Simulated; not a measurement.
# Sn3K6, HSE06: a self-consistent calculation at fixed positions

Program: an electronic-structure code (development build), plane waves with its own PAW datasets. The cell is a known structure type with other elements put in, then strained and with its atoms displaced. It was generated, and needn't be a real material.

## Input

Lengths are in Å, energies in eV and positions fractional. Keys for the starting density, mixing and convergence are left out.

```yaml
crystal:
  lattice:
    - [4.39657, -0.004421, -0.009196]
    - [-2.202113, 3.719212, 0.068765]
    - [-0.042249, 0.340421, 20.122127]
  atoms:
    - { symbol: Sn, position: [0.03995, 0.98648, 0.982721] }
    - { symbol: Sn, position: [0.877587, 0.032007, 0.314711] }
    - { symbol: Sn, position: [0.69485, 0.244627, 0.671477] }
    - { symbol: K, position: [0.967143, 0.989323, 0.584622] }
    - { symbol: K, position: [0.387851, 0.649402, 0.073261] }
    - { symbol: K, position: [0.785771, 0.395772, 0.917848] }
    - { symbol: K, position: [0.252839, 0.676572, 0.757874] }
    - { symbol: K, position: [0.595688, 0.319786, 0.24162] }
    - { symbol: K, position: [0.33601, 0.655898, 0.417221] }
kpoints:
  mp_grid: { grid: [3, 3, 1], shift: [0, 0, 0] }
magnetization:
  spin_polarized: false
scf:
  occupations: { method: fermi_dirac }
hamiltonian:
  pseudopotentials: { kind: paw }
  xc: hse06
basis:
  ecutwfc: 420
```

## Result

The hybrid ran on the mesh above. Its free energy and density were then corrected to a 5×5×1 mesh, by adding the change that a PBE run showed between the two meshes.

- Free energy: -27309.1361 eV per cell, -3034.3485 eV per atom (its zero depends on the PAW datasets)
- Valence electrons: 96
- k-points at the start of the run: 5
- Spin: not polarised

Electrons near each atom are the smooth valence density's integral over a sphere (radii in Å: Sn 1.40, K 1.40). The spheres may overlap, only waves up to 11 Å⁻¹ are summed, and the values aren't ionic charges.

| Atom | Electrons |
|---|---|
| Sn 1 | 12.35 |
| Sn 2 | 12.29 |
| Sn 3 | 12.30 |
| K 4 | 7.97 |
| K 5 | 7.93 |
| K 6 | 8.06 |
| K 7 | 7.97 |
| K 8 | 8.02 |
| K 9 | 7.91 |

Long-wave Fourier components of the smooth valence density, as its integral over the cell times exp(-iG·r), in electrons:

| h k l | d, Å | Re | Im |
|---|---|---|---|
| 0 0 1 | 20.113 | 2.96 | 1.51 |
| 0 0 2 | 10.057 | -2.51 | 1.82 |
| 0 0 3 | 6.704 | 35.6 | 7.35 |
| 0 0 4 | 5.028 | 6.57 | 3.54 |
| 0 0 5 | 4.023 | -2.01 | 0.18 |
| 1 -1 0 | 3.787 | -2.45 | 7.18 |
| 1 0 0 | 3.781 | 7.72 | 8.96 |
| 1 -1 -1 | 3.736 | -4.65 | 5.86 |
| 1 0 1 | 3.725 | 2.60 | -0.91 |
| 0 1 0 | 3.715 | 8.76 | -4.29 |
| 1 -1 1 | 3.708 | 12.3 | -22.6 |
| 1 0 -1 | 3.706 | 2.60 | -8.12 |
| 0 1 1 | 3.676 | -1.77 | -0.86 |
| 0 1 -1 | 3.631 | -6.06 | 6.17 |

This state isn't known to be the ground state.
